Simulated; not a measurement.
# Br6C2H2, a composed functional: a self-consistent calculation at fixed positions

Program: an electronic-structure code (development build), plane waves with its own PAW datasets. The cell is strained, with displaced atoms. It was generated, and needn't be a real material.

## Input

Lengths are in Å, energies in eV and positions fractional. Keys for the starting density, mixing and convergence are left out.

```yaml
crystal:
  lattice:
    - [3.142738, 5.425401, 0.00226]
    - [-3.108474, 5.405619, 0.003053]
    - [-0.000914, 0.003535, 7.194042]
  atoms:
    - { symbol: Br, position: [0.687418, 0.949413, 0.005811] }
    - { symbol: Br, position: [0.078604, 0.63744, 0.500543] }
    - { symbol: Br, position: [0.389899, 0.685322, 0.002218] }
    - { symbol: Br, position: [0.310829, 0.061279, 0.500272] }
    - { symbol: Br, position: [0.940293, 0.365884, 0.989601] }
    - { symbol: Br, position: [0.633695, 0.313165, 0.48616] }
    - { symbol: C, position: [0.652274, 0.663051, 0.083102] }
    - { symbol: C, position: [0.333862, 0.325743, 0.595494] }
    - { symbol: H, position: [0.682552, 0.660722, 0.246007] }
    - { symbol: H, position: [0.334263, 0.342424, 0.720694] }
kpoints:
  mp_grid: { grid: [4, 4, 3], shift: [0.5, 0.0, 0.5] }
magnetization:
  spin_polarized: false
scf:
  occupations: { method: fermi_dirac }
  lower_state_search: "off"
hamiltonian:
  pseudopotentials: { kind: paw }
  xc:
    exchange: { pbe: { weight: 1.0, kappa: 1.156, mu: 0.2193 } }
    correlation: pbe
basis:
  ecutwfc: 420
```

## Result

- Free energy: -17254.1063 eV per cell, -1725.4106 eV per atom (its zero depends on the PAW datasets)
- Energy extrapolated to zero smearing: -17254.1063 eV per cell
- Valence electrons: 52
- k-points at the start of the run: 24
- Spin: not polarised

Electrons near each atom are the smooth valence density's integral over a sphere (radii in Å: Br 1.40, C 1.06, H 0.66). The spheres may overlap, only waves up to 11 Å⁻¹ are summed, and the values aren't ionic charges.

| Atom | Electrons |
|---|---|
| Br 1 | 6.16 |
| Br 2 | 6.22 |
| Br 3 | 6.56 |
| Br 4 | 6.27 |
| Br 5 | 6.19 |
| Br 6 | 6.14 |
| C 7 | 4.23 |
| C 8 | 4.29 |
| H 9 | 0.77 |
| H 10 | 1.15 |

Long-wave Fourier components of the smooth valence density, as its integral over the cell times exp(-iG·r), in electrons:

| h k l | d, Å | Re | Im |
|---|---|---|---|
| 0 0 1 | 7.194 | 0.00 | -0.17 |
| 1 0 0 | 5.429 | -6.28 | -0.04 |
| 1 1 0 | 5.415 | -4.30 | -0.40 |
| 0 1 0 | 5.399 | -5.24 | -0.43 |
| 1 0 1 | 4.334 | 3.72 | 10.9 |
| 1 0 -1 | 4.333 | -4.62 | 9.62 |
| 1 1 1 | 4.329 | -3.83 | -10.7 |
| 1 1 -1 | 4.324 | 3.07 | -9.37 |
| 0 1 1 | 4.320 | 3.76 | 8.85 |
| 0 1 -1 | 4.317 | -3.95 | 9.19 |
| 0 0 2 | 3.597 | 22.9 | -4.62 |
| 2 1 0 | 3.135 | -1.55 | 1.17 |
| 1 -1 0 | 3.126 | -2.07 | 0.47 |
| 1 2 0 | 3.118 | -2.81 | 1.04 |

This state isn't known to be the ground state.
